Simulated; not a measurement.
# Co2, PBE: a self-consistent calculation at fixed positions

Program: an electronic-structure code (development build), plane waves with its own PAW datasets. The cell is a known structure type with other elements put in, at an estimated volume. It was generated, and needn't be a real material.

## Input

Lengths are in Å, energies in eV and positions fractional. Keys for the starting density, mixing and convergence are left out.

```yaml
crystal:
  lattice:
    - [2.78438811, -0.02303366, -0.022886]
    - [-0.03232426, 2.741314, 0.07219791]
    - [0.02831251, -0.06152376, 2.88554797]
  atoms:
    - { symbol: Co, position: [0.988744705, 0.008658754, 0.001443556], spin: 1.75, spin_axis: [0.0, 0.0, 1.0] }
    - { symbol: Co, position: [0.496943438, 0.505598234, 0.495552655], spin: 1.75, spin_axis: [0.32217, 0.0, -0.94668] }
kpoints:
  mp_grid: { grid: [6, 7, 6], shift: [0.0, 0.0, 0.5] }
magnetization:
  noncollinear: true
  spin_orbit: false
scf:
  occupations: { method: fermi_dirac, width: 0.0314 }
hamiltonian:
  pseudopotentials: { kind: paw }
  xc: pbe
basis:
  ecutwfc: 420
```

## Result

The moments were held by a constraint that the input above leaves out: spin_locking {"lock_directions": true}.

- Free energy: -10251.4919 eV per cell, -5125.7460 eV per atom (its zero depends on the PAW datasets)
- Energy extrapolated to zero smearing: -10251.4837 eV per cell
- Valence electrons: 34
- k-points at the start of the run: 126
- Spin: spinor wavefunctions
- Total spin moment of the cell: about (0.3, 0.0, 0.0) μB

Electrons near each atom are the smooth valence density's integral over a sphere (radii in Å: Co 1.39). The spheres may overlap, only waves up to 11 Å⁻¹ are summed, and the values aren't ionic charges. The spin moments are the program's own, under a smooth weight round each atom that overlaps its neighbours', so an atom can show some of a neighbour's spin and they needn't add up to the total.

| Atom | Electrons | Spin moment (x, y, z), μB |
|---|---|---|
| Co 1 | 16.88 | 0.00, 0.00, 0.83 |
| Co 2 | 16.88 | 0.27, 0.00, -0.78 |

Long-wave Fourier components of the smooth valence density, as its integral over the cell times exp(-iG·r), in electrons:

| h k l | d, Å | Re | Im |
|---|---|---|---|
| 0 0 1 | 2.886 | 0.00 | -0.46 |
| 1 0 0 | 2.784 | -0.03 | 0.62 |
| 0 1 0 | 2.742 | -0.01 | -0.23 |
| 1 0 1 | 2.006 | 19.0 | 1.04 |
| 1 0 -1 | 2.002 | 19.0 | 0.68 |
| 0 1 1 | 1.993 | 19.0 | -0.67 |
| 0 1 -1 | 1.983 | 18.9 | -1.02 |
| 1 -1 0 | 1.974 | 18.7 | 1.69 |
| 1 1 0 | 1.934 | 18.5 | 0.00 |
| 1 -1 -1 | 1.631 | -0.07 | 0.84 |
| 1 -1 1 | 1.627 | -0.03 | 0.26 |
| 1 1 1 | 1.610 | 0.00 | -0.04 |
| 1 1 -1 | 1.603 | 0.00 | 0.53 |
| 0 0 2 | 1.443 | 13.4 | 0.25 |
